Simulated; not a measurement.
# Al2LuGe2, r2SCAN: a self-consistent calculation at fixed positions

Program: an electronic-structure code (development build), plane waves with its own PAW datasets. The cell is strained, with displaced atoms. It was generated, and needn't be a real material.

## Input

Lengths are in Å, energies in eV and positions fractional. Keys for the starting density, mixing and convergence are left out.

```yaml
crystal:
  lattice:
    - [4.103389, 0.00017, 0.000454]
    - [-2.051547, 3.553893, 0.000179]
    - [0.000721, 0.000745, 6.525457]
  atoms:
    - { symbol: Al, position: [0.314792, 0.694336, 0.612879] }
    - { symbol: Al, position: [0.684163, 0.318618, 0.362859] }
    - { symbol: Lu, position: [0.956449, 0.982844, 0.005738] }
    - { symbol: Ge, position: [0.288496, 0.672107, 0.237462] }
    - { symbol: Ge, position: [0.679512, 0.32928, 0.748801] }
kpoints:
  mp_grid: { grid: [5, 5, 3], shift: [0.0, 0.0, 0.0] }
magnetization:
  spin_polarized: false
scf:
  occupations: { method: fermi_dirac }
  lower_state_search: "off"
hamiltonian:
  pseudopotentials: { kind: paw }
  xc: r2scan
basis:
  ecutwfc: 500
```

## Result

- Free energy: -24431.7565 eV per cell, -4886.3513 eV per atom (its zero depends on the PAW datasets)
- Energy extrapolated to zero smearing: -24431.7310 eV per cell
- Valence electrons: 59
- k-points at the start of the run: 38
- Spin: not polarised

Electrons near each atom are the smooth valence density's integral over a sphere (radii in Å: Al 1.40, Lu 1.40, Ge 1.40). The spheres may overlap, only waves up to 11 Å⁻¹ are summed, and the values aren't ionic charges.

| Atom | Electrons |
|---|---|
| Al 1 | 2.26 |
| Al 2 | 2.32 |
| Lu 3 | 22.90 |
| Ge 4 | 13.49 |
| Ge 5 | 13.38 |

Long-wave Fourier components of the smooth valence density, as its integral over the cell times exp(-iG·r), in electrons:

| h k l | d, Å | Re | Im |
|---|---|---|---|
| 0 0 1 | 6.526 | 20.5 | -1.01 |
| 0 1 0 | 3.554 | 7.88 | 2.09 |
| 1 0 0 | 3.554 | 10.3 | 4.38 |
| 1 -1 0 | 3.554 | 3.03 | 1.56 |
| 0 0 2 | 3.263 | -2.45 | -3.08 |
| 1 0 1 | 3.121 | -0.75 | 1.49 |
| 0 1 1 | 3.121 | 34.3 | 1.92 |
| 1 -1 1 | 3.121 | 31.6 | 4.39 |
| 0 1 -1 | 3.121 | 0.52 | 3.26 |
| 1 -1 -1 | 3.121 | 3.13 | 2.54 |
| 1 0 -1 | 3.121 | 34.8 | 6.49 |
| 1 0 2 | 2.404 | 18.8 | 3.78 |
| 0 1 2 | 2.404 | 23.8 | 1.25 |
| 1 -1 2 | 2.404 | 26.6 | 3.67 |

This state isn't known to be the ground state.
